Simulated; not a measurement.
# F2Co2Cl2, B3LYP: a self-consistent calculation at fixed positions

Program: an electronic-structure code (development build), plane waves with its own PAW datasets. The cell is a known structure type with other elements put in, then strained and with its atoms displaced. It was generated, and needn't be a real material.

## Input

Lengths are in Å, energies in eV and positions fractional. Keys for the starting density, mixing and convergence are left out.

```yaml
crystal:
  lattice:
    - [3.647481, 0.076983, 0.03227]
    - [0.076983, 3.620827, 0.074855]
    - [0.054466, 0.126343, 6.143555]
  atoms:
    - { symbol: F, position: [0.023581, 0.534877, 0.164504], spin: 0.0 }
    - { symbol: F, position: [0.487535, 0.994109, 0.848676], spin: 0.0 }
    - { symbol: Co, position: [0.99109, 0.030453, 0.980471], spin: 3.0 }
    - { symbol: Co, position: [0.444479, 0.533629, 0.038742], spin: 3.0 }
    - { symbol: Cl, position: [0.04016, 0.499245, 0.6449], spin: 0.0 }
    - { symbol: Cl, position: [0.496492, 0.997678, 0.375456], spin: 0.0 }
kpoints:
  mp_grid: { grid: [5, 5, 3], shift: [0, 0, 0] }
magnetization:
  spin_polarized: true
scf:
  occupations: { method: fermi_dirac, width: 0.0312 }
hamiltonian:
  pseudopotentials: { kind: paw }
  xc: b3lyp
basis:
  ecutwfc: 420
```

## Result

- Free energy: -14053.8421 eV per cell, -2342.3070 eV per atom (its zero depends on the PAW datasets)
- Energy extrapolated to zero smearing: -14053.8421 eV per cell
- Valence electrons: 62
- k-points at the start of the run: 38
- Spin: collinear
- Total spin moment of the cell: about 6.0 μB

Electrons near each atom are the smooth valence density's integral over a sphere (radii in Å: F 0.96, Co 1.39, Cl 1.28). The spheres may overlap, only waves up to 11 Å⁻¹ are summed, and the values aren't ionic charges. The spin moments are the program's own, from other spheres that don't overlap.

| Atom | Electrons | Spin moment, μB |
|---|---|---|
| F 1 | 6.86 | 0.13 |
| F 2 | 6.79 | 0.13 |
| Co 3 | 16.40 | 2.48 |
| Co 4 | 16.96 | 2.29 |
| Cl 5 | 6.18 | 0.22 |
| Cl 6 | 6.17 | 0.22 |

Long-wave Fourier components of the smooth valence density, as its integral over the cell times exp(-iG·r), in electrons:

| h k l | d, Å | Re | Im |
|---|---|---|---|
| 0 0 1 | 6.139 | 29.5 | -1.61 |
| 1 0 0 | 3.645 | 0.60 | -6.40 |
| 0 1 0 | 3.616 | 0.19 | 1.79 |
| 0 1 1 | 3.173 | 2.28 | 8.92 |
| 1 0 1 | 3.157 | 0.22 | -2.84 |
| 1 0 -1 | 3.112 | 1.82 | -4.34 |
| 0 0 2 | 3.070 | 17.8 | -2.32 |
| 0 1 -1 | 3.062 | -1.43 | -7.13 |
| 1 1 0 | 2.622 | 7.72 | 1.85 |
| 1 -1 0 | 2.515 | 5.67 | 8.92 |
| 1 1 1 | 2.448 | 21.6 | -1.21 |
| 0 1 2 | 2.389 | 4.51 | 20.2 |
| 1 1 -1 | 2.376 | 17.2 | 1.73 |
| 1 0 2 | 2.367 | -2.39 | -7.53 |

This state isn't known to be the ground state. A hybrid can settle in a wrong state on a partly filled d or f shell, so these values are doubtful.
